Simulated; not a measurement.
# Zr2Zn4, r2SCAN: a self-consistent calculation at fixed positions

Program: an electronic-structure code (development build), plane waves with its own PAW datasets. The cell is a known structure type with other elements put in, then strained and with its atoms displaced. It was generated, and needn't be a real material.

## Input

Lengths are in Å, energies in eV and positions fractional. Keys for the starting density, mixing and convergence are left out.

```yaml
crystal:
  lattice:
    - [-0.03657, 3.692948, 3.520826]
    - [3.462519, 0.092412, 3.391845]
    - [3.544243, 3.64569, 0.010688]
  atoms:
    - { symbol: Zr, position: [0.989211, 0.026083, 0.993476] }
    - { symbol: Zr, position: [0.236448, 0.277189, 0.229841] }
    - { symbol: Zn, position: [0.596234, 0.638448, 0.661203] }
    - { symbol: Zn, position: [0.077506, 0.665264, 0.621049] }
    - { symbol: Zn, position: [0.623227, 0.653113, 0.099638] }
    - { symbol: Zn, position: [0.626144, 0.110756, 0.650325] }
kpoints:
  mp_grid: { grid: [4, 5, 5], shift: [0.5, 0.0, 0.0] }
magnetization:
  spin_polarized: false
scf:
  occupations: { method: fermi_dirac }
  lower_state_search: "off"
hamiltonian:
  pseudopotentials: { kind: paw }
  xc: r2scan
basis:
  ecutwfc: 500
```

## Result

- Free energy: -21693.3082 eV per cell, -3615.5514 eV per atom (its zero depends on the PAW datasets)
- Energy extrapolated to zero smearing: -21693.2134 eV per cell
- Valence electrons: 72
- k-points at the start of the run: 50
- Spin: not polarised

Electrons near each atom are the smooth valence density's integral over a sphere (radii in Å: Zr 1.40, Zn 1.40). The spheres may overlap, only waves up to 11 Å⁻¹ are summed, and the values aren't ionic charges.

| Atom | Electrons |
|---|---|
| Zr 1 | 10.14 |
| Zr 2 | 10.14 |
| Zn 3 | 11.88 |
| Zn 4 | 11.91 |
| Zn 5 | 11.93 |
| Zn 6 | 11.97 |

Long-wave Fourier components of the smooth valence density, as the integral over the cell of the density times exp(-iG·r), in electrons:

| h k l | d, Å | Re | Im |
|---|---|---|---|
| 1 0 0 | 4.159 | -4.58 | 7.37 |
| 1 1 1 | 4.097 | -5.38 | -7.12 |
| 0 0 1 | 4.085 | -1.05 | 9.65 |
| 0 1 0 | 3.958 | -2.86 | 8.48 |
| 1 0 1 | 3.621 | -6.41 | -1.19 |
| 0 1 1 | 3.520 | -4.16 | 0.07 |
| 1 1 0 | 3.447 | -1.77 | 0.05 |
| 2 1 1 | 2.548 | 9.89 | -3.11 |
| 1 1 2 | 2.541 | 9.67 | 1.20 |
| 1 -1 0 | 2.507 | 9.70 | 2.39 |
| 1 0 -1 | 2.506 | 8.82 | 3.16 |
| 0 1 -1 | 2.449 | 8.88 | -2.58 |
| 1 2 1 | 2.422 | 8.50 | -2.72 |
| 2 1 2 | 2.193 | 16.9 | -9.78 |

This state isn't known to be the ground state.
